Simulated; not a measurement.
# Sc2Te2, r2SCAN: a self-consistent calculation at fixed positions

Program: an electronic-structure code (development build), plane waves with its own PAW datasets. The cell matches entry 9008917 of the Crystallography Open Database, at 0.997 times its volume per atom.

## Input

Lengths are in Å, energies in eV and positions fractional. Keys for the starting density, mixing and convergence are left out.

```yaml
crystal:
  lattice:
    - [4.11825, 0.0, 0.0]
    - [-2.059125, 3.566512, 0.0]
    - [0.0, 0.0, 6.728872]
  atoms:
    - { symbol: Sc, position: [0.0, 0.0, 0.0] }
    - { symbol: Sc, position: [0.0, 0.0, 0.5] }
    - { symbol: Te, position: [0.33333, 0.66667, 0.25] }
    - { symbol: Te, position: [0.66666, 0.33333, 0.75] }
kpoints:
  mp_grid: { grid: [5, 5, 3], shift: [0.0, 0.0, 0.5] }
magnetization:
  spin_polarized: false
scf:
  occupations: { method: methfessel_paxton, width: 0.1875 }
  lower_state_search: "off"
hamiltonian:
  pseudopotentials: { kind: paw }
  xc: r2scan
basis:
  ecutwfc: 500
```

## Result

- Free energy: -18276.1941 eV per cell, -4569.0485 eV per atom (its zero depends on the PAW datasets)
- Energy extrapolated to zero smearing: -18276.1900 eV per cell
- Valence electrons: 54
- k-points at the start of the run: 10
- Spin: not polarised

Electrons near each atom are the smooth valence density's integral over a sphere (radii in Å: Sc 1.40, Te 1.40). The spheres may overlap, only waves up to 11 Å⁻¹ are summed, and the values aren't ionic charges.

| Atom | Electrons |
|---|---|
| Sc 1 | 9.56 |
| Sc 2 | 9.56 |
| Te 3 | 14.34 |
| Te 4 | 14.34 |

Long-wave Fourier components of the smooth valence density, as its integral over the cell times exp(-iG·r), in electrons:

| h k l | d, Å | Re | Im |
|---|---|---|---|
| 1 0 0 | 3.567 | 3.67 | 0.00 |
| 1 -1 0 | 3.567 | 3.67 | 0.00 |
| 0 1 0 | 3.567 | 3.67 | 0.00 |
| 0 0 2 | 3.364 | -7.10 | 0.00 |
| 1 0 1 | 3.151 | -17.0 | 0.00 |
| 1 0 -1 | 3.151 | 17.0 | 0.00 |
| 1 -1 1 | 3.151 | 17.0 | 0.00 |
| 1 -1 -1 | 3.151 | -17.0 | 0.00 |
| 0 1 1 | 3.151 | 17.0 | 0.00 |
| 0 1 -1 | 3.151 | -17.0 | 0.00 |
| 1 0 2 | 2.447 | 18.0 | 0.00 |
| 1 0 -2 | 2.447 | 18.0 | 0.00 |
| 1 -1 2 | 2.447 | 18.0 | 0.00 |
| 1 -1 -2 | 2.447 | 18.0 | 0.00 |

This state isn't known to be the ground state.
